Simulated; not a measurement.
# Np2Mn4, PBE: a self-consistent calculation at fixed positions

Program: an electronic-structure code (development build), plane waves with its own PAW datasets. The cell matches entry 1523177 of the Crystallography Open Database, at 1.042 times its volume per atom.

## Input

Lengths are in Å, energies in eV and positions fractional. Keys for the starting density, mixing and convergence are left out.

```yaml
crystal:
  lattice:
    - [0.0, 3.66452228, 3.66452228]
    - [3.66452228, 0.0, 3.66452228]
    - [3.66452228, 3.66452228, 0.0]
  atoms:
    - { symbol: Np, position: [0.0, 0.0, 0.0], spin: 3.0 }
    - { symbol: Np, position: [0.25, 0.25, 0.25], spin: 3.0 }
    - { symbol: Mn, position: [0.625, 0.625, 0.625], spin: 4.5 }
    - { symbol: Mn, position: [0.125, 0.625, 0.625], spin: 4.5 }
    - { symbol: Mn, position: [0.625, 0.625, 0.125], spin: 4.5 }
    - { symbol: Mn, position: [0.625, 0.125, 0.625], spin: 4.5 }
kpoints:
  mp_grid: { grid: [4, 4, 4], shift: [0.0, 0.0, 0.0] }
magnetization:
  spin_polarized: true
scf:
  occupations: { method: gaussian, width: 0.0425 }
hamiltonian:
  pseudopotentials: { kind: paw }
  xc: pbe
basis:
  ecutwfc: 420
```

## Result

- Free energy: -44723.9345 eV per cell, -7453.9891 eV per atom (its zero depends on the PAW datasets)
- Energy extrapolated to zero smearing: -44723.9304 eV per cell
- Valence electrons: 90
- k-points at the start of the run: 8
- Spin: collinear
- Total spin moment of the cell: about 2.1 μB

Electrons near each atom are the smooth valence density's integral over a sphere (radii in Å: Np 1.40, Mn 1.40). The spheres may overlap, only waves up to 11 Å⁻¹ are summed, and the values aren't ionic charges. The spin moments are the program's own, from other spheres that don't overlap.

| Atom | Electrons | Spin moment, μB |
|---|---|---|
| Np 1 | 12.29 | -3.46 |
| Np 2 | 12.29 | -3.46 |
| Mn 3 | 14.69 | 2.45 |
| Mn 4 | 14.69 | 2.45 |
| Mn 5 | 14.69 | 2.45 |
| Mn 6 | 14.69 | 2.45 |

Long-wave Fourier components of the smooth valence density, as the integral over the cell of the density times exp(-iG·r), in electrons:

| h k l | d, Å | Re | Im |
|---|---|---|---|
| 0 1 0 | 4.231 | -7.84 | 7.84 |
| 1 0 0 | 4.231 | -7.84 | 7.84 |
| 0 0 1 | 4.231 | -7.84 | 7.84 |
| 1 1 1 | 4.231 | -7.84 | -7.84 |
| 1 -1 0 | 2.591 | 10.2 | 0.00 |
| 0 1 -1 | 2.591 | 10.2 | 0.00 |
| 1 0 -1 | 2.591 | 10.2 | 0.00 |
| 1 2 1 | 2.591 | 10.2 | 0.00 |
| 2 1 1 | 2.591 | 10.2 | 0.00 |
| 1 1 2 | 2.591 | 10.2 | 0.00 |
| 0 2 1 | 2.210 | 15.3 | 15.3 |
| 1 2 0 | 2.210 | 15.3 | 15.3 |
| 1 -1 1 | 2.210 | 15.3 | -15.3 |
| 1 -1 -1 | 2.210 | 15.3 | 15.3 |

This state isn't known to be the ground state. An open f shell has many self-consistent states, and a run often ends in a higher one.
